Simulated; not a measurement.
# Yb2Cs2Se5Zn2, PBE: a self-consistent calculation at fixed positions

Program: an electronic-structure code (development build), plane waves with its own PAW datasets. The cell is a crystal's, with a point defect. It was generated, and needn't be a real material.

## Input

Lengths are in Å, energies in eV and positions fractional. Keys for the starting density, mixing and convergence are left out.

```yaml
crystal:
  lattice:
    - [4.130338, -0.05643, -0.061992]
    - [2.174198, -7.959343, 0.120984]
    - [0.163987, 0.20808, -10.877424]
  atoms:
    - { symbol: Yb, position: [0.038017, 0.008195, 0.998623] }
    - { symbol: Yb, position: [0.010325, 0.015731, 0.492832] }
    - { symbol: Cs, position: [0.764041, 0.515863, 0.753716] }
    - { symbol: Cs, position: [0.286094, 0.493442, 0.281066] }
    - { symbol: Se, position: [0.383679, 0.213753, 0.929276] }
    - { symbol: Se, position: [0.661269, 0.748896, 0.46187] }
    - { symbol: Se, position: [0.675454, 0.757124, 0.099722] }
    - { symbol: Se, position: [0.475788, 0.238711, 0.554587] }
    - { symbol: Se, position: [0.038518, 0.876597, 0.757751] }
    - { symbol: Zn, position: [0.439613, 0.109084, 0.720043] }
    - { symbol: Zn, position: [0.54728, 0.946811, 0.247748] }
kpoints:
  mp_grid: { grid: [5, 3, 2], shift: [0.5, 0.0, 0.0] }
magnetization:
  spin_polarized: false
scf:
  occupations: { method: fermi_dirac }
  lower_state_search: "off"
hamiltonian:
  pseudopotentials: { kind: paw }
  xc: pbe
basis:
  ecutwfc: 420
```

## Result

- Free energy: -72925.5976 eV per cell, -6629.5998 eV per atom (its zero depends on the PAW datasets)
- Energy extrapolated to zero smearing: -72925.4020 eV per cell
- Valence electrons: 170
- k-points at the start of the run: 16
- Spin: not polarised

Electrons near each atom are the smooth valence density's integral over a sphere (radii in Å: Yb 1.40, Cs 1.40, Se 1.40, Zn 1.40). The spheres may overlap, only waves up to 11 Å⁻¹ are summed, and the values aren't ionic charges.

| Atom | Electrons |
|---|---|
| Yb 1 | 22.01 |
| Yb 2 | 22.04 |
| Cs 3 | 6.70 |
| Cs 4 | 6.69 |
| Se 5 | 15.17 |
| Se 6 | 14.94 |
| Se 7 | 15.14 |
| Se 8 | 15.34 |
| Se 9 | 14.99 |
| Zn 10 | 11.47 |
| Zn 11 | 11.28 |

Long-wave Fourier components of the smooth valence density, as its integral over the cell times exp(-iG·r), in electrons:

| h k l | d, Å | Re | Im |
|---|---|---|---|
| 0 0 1 | 10.868 | -5.73 | 13.8 |
| 0 1 0 | 7.924 | 64.8 | 4.79 |
| 0 1 -1 | 6.525 | -19.3 | -7.70 |
| 0 1 1 | 6.288 | 25.1 | 10.3 |
| 0 0 2 | 5.434 | 32.2 | -2.74 |
| 0 1 -2 | 4.565 | 20.8 | -11.4 |
| 0 1 2 | 4.402 | 30.9 | -13.6 |
| 1 1 0 | 4.022 | -6.94 | 8.39 |
| 1 0 0 | 3.967 | -3.97 | 2.33 |
| 0 2 0 | 3.962 | 6.38 | -3.25 |
| 1 1 1 | 3.797 | -16.9 | 6.88 |
| 1 0 1 | 3.775 | 20.7 | 1.28 |
| 0 2 -1 | 3.770 | -4.03 | 6.52 |
| 1 1 -1 | 3.748 | 8.52 | -19.0 |

This state isn't known to be the ground state.
